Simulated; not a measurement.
# B4Fe10P2, r2SCAN: a self-consistent calculation at fixed positions

Program: an electronic-structure code (development build), plane waves with its own PAW datasets. The cell is a crystal's, with a point defect. It was generated, and needn't be a real material.

## Input

Lengths are in Å, energies in eV and positions fractional. Keys for the starting density, mixing and convergence are left out.

```yaml
crystal:
  lattice:
    - [-0.003272, 5.40063, 0.006027]
    - [5.403976, -0.003272, -0.001839]
    - [2.702085, 2.692999, -5.087424]
  atoms:
    - { symbol: B, position: [0.876092, 0.366973, 0.015078] }
    - { symbol: B, position: [0.382126, 0.13135, 0.017654] }
    - { symbol: Fe, position: [0.125559, 0.615971, 0.005956] }
    - { symbol: B, position: [0.620006, 0.887637, 0.9935] }
    - { symbol: P, position: [0.245998, 0.258168, 0.512183] }
    - { symbol: P, position: [0.76757, 0.767375, 0.494635] }
    - { symbol: Fe, position: [0.984605, 0.017071, 0.004955] }
    - { symbol: Fe, position: [0.48459, 0.50929, 0.013461] }
    - { symbol: Fe, position: [0.778357, 0.32485, 0.70938] }
    - { symbol: Fe, position: [0.304376, 0.485108, 0.710751] }
    - { symbol: Fe, position: [0.468831, 0.985061, 0.718362] }
    - { symbol: Fe, position: [0.970055, 0.81305, 0.71368] }
    - { symbol: Fe, position: [0.68341, 0.547598, 0.287505] }
    - { symbol: Fe, position: [0.179231, 0.697297, 0.29674] }
    - { symbol: B, position: [0.032235, 0.188778, 0.280662] }
    - { symbol: Fe, position: [0.519256, 0.045426, 0.278906] }
kpoints:
  mp_grid: { grid: [4, 4, 4], shift: [0.5, 0.5, 0.5] }
magnetization:
  spin_polarized: false
scf:
  occupations: { method: fermi_dirac }
  lower_state_search: "off"
hamiltonian:
  pseudopotentials: { kind: paw }
  xc: r2scan
basis:
  ecutwfc: 500
```

## Result

- Free energy: -46996.8651 eV per cell, -2937.3041 eV per atom (its zero depends on the PAW datasets)
- Energy extrapolated to zero smearing: -46996.5470 eV per cell
- Valence electrons: 182
- k-points at the start of the run: 32
- Spin: not polarised

Electrons near each atom are the smooth valence density's integral over a sphere (radii in Å: B 1.15, Fe 1.40, P 1.39). The spheres may overlap, only waves up to 11 Å⁻¹ are summed, and the values aren't ionic charges.

| Atom | Electrons |
|---|---|
| B 1 | 3.36 |
| B 2 | 3.29 |
| Fe 3 | 17.68 |
| B 4 | 3.28 |
| P 5 | 5.47 |
| P 6 | 5.62 |
| Fe 7 | 16.69 |
| Fe 8 | 16.87 |
| Fe 9 | 16.44 |
| Fe 10 | 16.56 |
| Fe 11 | 16.52 |
| Fe 12 | 16.48 |
| Fe 13 | 16.50 |
| Fe 14 | 16.61 |
| B 15 | 2.67 |
| Fe 16 | 16.54 |

Long-wave Fourier components of the smooth valence density, as its integral over the cell times exp(-iG·r), in electrons:

| h k l | d, Å | Re | Im |
|---|---|---|---|
| 0 0 1 | 5.090 | 18.9 | 9.25 |
| 1 0 0 | 4.775 | -4.96 | -6.42 |
| 0 1 1 | 4.774 | 4.60 | 7.13 |
| 0 1 0 | 4.772 | -13.2 | 18.5 |
| 1 0 1 | 4.766 | 10.5 | 1.29 |
| 1 -1 0 | 3.822 | -13.1 | -10.2 |
| 1 1 1 | 3.818 | 10.8 | 10.6 |
| 1 -1 -1 | 3.059 | 18.8 | 5.68 |
| 1 1 0 | 3.056 | 18.7 | 23.4 |
| 1 -1 1 | 3.053 | 5.00 | 10.5 |
| 1 1 2 | 3.052 | 21.1 | -2.77 |
| 1 0 -1 | 2.876 | 7.50 | -15.0 |
| 0 1 2 | 2.874 | -11.5 | -2.00 |
| 0 1 -1 | 2.873 | -14.1 | -0.26 |

This state isn't known to be the ground state.
